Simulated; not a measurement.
# HfO3H, PBE: a self-consistent calculation at fixed positions

Program: an electronic-structure code (development build), plane waves with its own PAW datasets. The system is an isolated atom, molecule or cluster in a periodic box.

## Input

Lengths are in Å, energies in eV and positions fractional. Keys for the starting density, mixing and convergence are left out.

```yaml
crystal:
  lattice:
    - [12.855981, 0.0, 0.0]
    - [0.0, 10.799967, 0.0]
    - [0.0, 0.0, 12.626962]
  atoms:
    - { symbol: Hf, position: [0.499257854, 0.50411762, 0.495270942] }
    - { symbol: O, position: [0.370199651, 0.508198179, 0.40344065] }
    - { symbol: O, position: [0.41407714, 0.440675373, 0.623085916] }
    - { symbol: O, position: [0.629800349, 0.503889697, 0.592411115] }
    - { symbol: H, position: [0.588891426, 0.559324627, 0.376914084] }
kpoints:
  mp_grid: { grid: [1, 1, 1], shift: [0.0, 0.0, 0.0] }
magnetization:
  spin_polarized: false
scf:
  occupations: { method: fermi_dirac }
  lower_state_search: "off"
hamiltonian:
  pseudopotentials: { kind: paw }
  xc: pbe
total_charge: 1
basis:
  ecutwfc: 420
```

## Result

- Free energy: -17421.9969 eV per cell, -3484.3994 eV per atom (its zero depends on the PAW datasets)
- Energy extrapolated to zero smearing: -17421.7957 eV per cell
- Valence electrons: 44
- k-points at the start of the run: 1
- Spin: not polarised

Electrons near each atom are the smooth valence density's integral over a sphere (radii in Å: Hf 1.40, O 0.95, H 0.66). The spheres may overlap, only waves up to 11 Å⁻¹ are summed, and the values aren't ionic charges.

| Atom | Electrons |
|---|---|
| Hf 1 | 23.95 |
| O 2 | 5.29 |
| O 3 | 5.24 |
| O 4 | 5.25 |
| H 5 | 0.50 |

Long-wave Fourier components of the smooth valence density, as its integral over the cell times exp(-iG·r), in electrons:

| h k l | d, Å | Re | Im |
|---|---|---|---|
| 1 0 0 | 12.856 | -38.3 | -2.74 |
| 0 0 1 | 12.627 | -39.0 | 2.71 |
| 0 1 0 | 10.800 | -42.3 | -0.77 |
| 1 0 1 | 9.008 | 32.0 | -0.32 |
| 1 0 -1 | 9.008 | 36.8 | 4.10 |
| 1 1 0 | 8.269 | 35.6 | 3.12 |
| 1 -1 0 | 8.269 | 38.0 | 1.84 |
| 0 1 1 | 8.207 | 39.4 | -2.07 |
| 0 1 -1 | 8.207 | 35.7 | 2.72 |
| 1 1 1 | 6.918 | -31.4 | -0.82 |
| 1 1 -1 | 6.918 | -33.3 | -3.11 |
| 1 -1 1 | 6.918 | -30.0 | 1.30 |
| 1 -1 -1 | 6.918 | -38.0 | -4.20 |
| 2 0 0 | 6.428 | 24.9 | 4.47 |

This state isn't known to be the ground state.
